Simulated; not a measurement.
# RbF3V, r2SCAN +U: a self-consistent calculation at fixed positions

Program: an electronic-structure code (development build), plane waves with its own PAW datasets. The cell is strained, with displaced atoms. It was generated, and needn't be a real material.

## Input

Lengths are in Å, energies in eV and positions fractional. Keys for the starting density, mixing and convergence are left out.

```yaml
crystal:
  lattice:
    - [4.212657, -0.022444, 0.012659]
    - [-0.022444, 4.082986, -0.056954]
    - [0.012659, -0.056954, 4.146227]
  atoms:
    - { symbol: Rb, position: [0.946926, 0.990729, 0.005575] }
    - { symbol: F, position: [0.527586, 0.467929, 0.954848] }
    - { symbol: F, position: [0.956153, 0.482848, 0.542161] }
    - { symbol: F, position: [0.513589, 0.991479, 0.484931] }
    - { symbol: V, position: [0.501669, 0.459976, 0.509366] }
kpoints:
  mp_grid: { grid: [4, 5, 4], shift: [0.5, 0.5, 0.5] }
magnetization:
  spin_polarized: true
scf:
  occupations: { method: fermi_dirac, width: 0.0435 }
hamiltonian:
  pseudopotentials: { kind: paw }
  xc: r2scan
  hubbard:
    projectors: all-electron-ortho-atomic
    sites: [{ species: V, l: d, u_eff: 4.29 }]
basis:
  ecutwfc: 500
```

## Result

- Free energy: -8629.1255 eV per cell, -1725.8251 eV per atom (its zero depends on the PAW datasets)
- Energy extrapolated to zero smearing: -8629.1255 eV per cell
- Valence electrons: 43
- k-points at the start of the run: 40
- Spin: collinear
- Total spin moment of the cell: about 3.0 μB

Electrons near each atom are the smooth valence density's integral over a sphere (radii in Å: Rb 1.40, F 0.96, V 1.40). The spheres may overlap, only waves up to 11 Å⁻¹ are summed, and the values aren't ionic charges. The spin moments are the program's own, from other spheres that don't overlap.

| Atom | Electrons | Spin moment, μB |
|---|---|---|
| Rb 1 | 7.51 | 0.00 |
| F 2 | 6.82 | 0.03 |
| F 3 | 6.79 | 0.02 |
| F 4 | 6.81 | 0.03 |
| V 5 | 12.68 | 2.06 |

Eigenvalues of the Hubbard occupation matrices (spin up; spin down):

- V 5 3d: 0.10 0.11 0.99 1.00 1.00; 0.03 0.03 0.04 0.09 0.10

Long-wave Fourier components of the smooth valence density, as its integral over the cell times exp(-iG·r), in electrons:

| h k l | d, Å | Re | Im |
|---|---|---|---|
| 1 0 0 | 4.212 | -10.9 | 5.37 |
| 0 0 1 | 4.145 | -10.4 | 3.20 |
| 0 1 0 | 4.082 | -9.96 | -3.72 |
| 1 0 1 | 2.963 | 6.75 | 0.00 |
| 0 1 -1 | 2.949 | 6.09 | 5.62 |
| 1 -1 0 | 2.947 | 6.18 | -3.23 |
| 1 0 -1 | 2.946 | 7.83 | 0.48 |
| 1 1 0 | 2.916 | 6.64 | 1.78 |
| 0 1 1 | 2.869 | 7.12 | -2.54 |
| 1 -1 1 | 2.430 | 10.6 | 1.87 |
| 1 1 -1 | 2.403 | 9.10 | 0.17 |
| 1 -1 -1 | 2.375 | 8.53 | 0.27 |
| 1 1 1 | 2.367 | 9.69 | 2.03 |
| 2 0 0 | 2.106 | 19.7 | 1.28 |

This state isn't known to be the ground state.
